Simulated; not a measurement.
# Si2PrRu3, a composed functional: a self-consistent calculation at fixed positions

Program: an electronic-structure code (development build), plane waves with its own PAW datasets. The cell is a known structure type with other elements put in, at an estimated volume. It was generated, and needn't be a real material.

## Input

Lengths are in Å, energies in eV and positions fractional. Keys for the starting density, mixing and convergence are left out.

```yaml
crystal:
  lattice:
    - [2.945364, 5.101517, 0.0]
    - [-2.945364, 5.101517, 0.0]
    - [0.0, 0.0, 3.21051]
  atoms:
    - { symbol: Si, position: [0.3333, 0.3334, 0.0] }
    - { symbol: Si, position: [0.6666, 0.6667, 0.0] }
    - { symbol: Pr, position: [0.0, 0.0, 0.0] }
    - { symbol: Ru, position: [0.5, 0.5, 0.5] }
    - { symbol: Ru, position: [0.5, 0.0, 0.5] }
    - { symbol: Ru, position: [0.0, 0.5, 0.5] }
kpoints:
  mp_grid: { grid: [4, 4, 6], shift: [0.0, 0.0, 0.0] }
magnetization:
  spin_polarized: false
scf:
  occupations: { method: gaussian, width: 0.061 }
  lower_state_search: "off"
hamiltonian:
  pseudopotentials: { kind: paw }
  xc:
    exchange: { pbe: { weight: 1.0, kappa: 0.528, mu: 0.1511 } }
    correlation: pbe
basis:
  ecutwfc: 420
```

## Result

- Free energy: -25581.0862 eV per cell, -4263.5144 eV per atom (its zero depends on the PAW datasets)
- Energy extrapolated to zero smearing: -25581.0664 eV per cell
- Valence electrons: 69
- k-points at the start of the run: 28
- Spin: not polarised

Electrons near each atom are the smooth valence density's integral over a sphere (radii in Å: Si 1.40, Pr 1.40, Ru 1.40). The spheres may overlap, only waves up to 11 Å⁻¹ are summed, and the values aren't ionic charges.

| Atom | Electrons |
|---|---|
| Si 1 | 4.39 |
| Si 2 | 4.39 |
| Pr 3 | 10.39 |
| Ru 4 | 15.49 |
| Ru 5 | 15.49 |
| Ru 6 | 15.49 |

Long-wave Fourier components of the smooth valence density, as the integral over the cell of the density times exp(-iG·r), in electrons:

| h k l | d, Å | Re | Im |
|---|---|---|---|
| 0 1 0 | 5.101 | -6.51 | 0.00 |
| 1 0 0 | 5.101 | -6.51 | 0.00 |
| 1 1 0 | 5.101 | -6.51 | 0.00 |
| 0 0 1 | 3.211 | -22.1 | 0.00 |
| 1 -1 0 | 2.945 | -2.21 | 0.00 |
| 1 2 0 | 2.945 | -2.21 | 0.00 |
| 2 1 0 | 2.945 | -2.21 | 0.00 |
| 0 1 1 | 2.717 | 12.7 | 0.00 |
| 0 1 -1 | 2.717 | 12.7 | 0.00 |
| 1 0 1 | 2.717 | 12.7 | 0.00 |
| 1 0 -1 | 2.717 | 12.7 | 0.00 |
| 1 1 1 | 2.717 | 12.7 | 0.00 |
| 1 1 -1 | 2.717 | 12.7 | 0.00 |
| 0 2 0 | 2.551 | 27.9 | 0.00 |

This state isn't known to be the ground state. Spin polarisation was switched off, and a magnetic state may lie much lower.
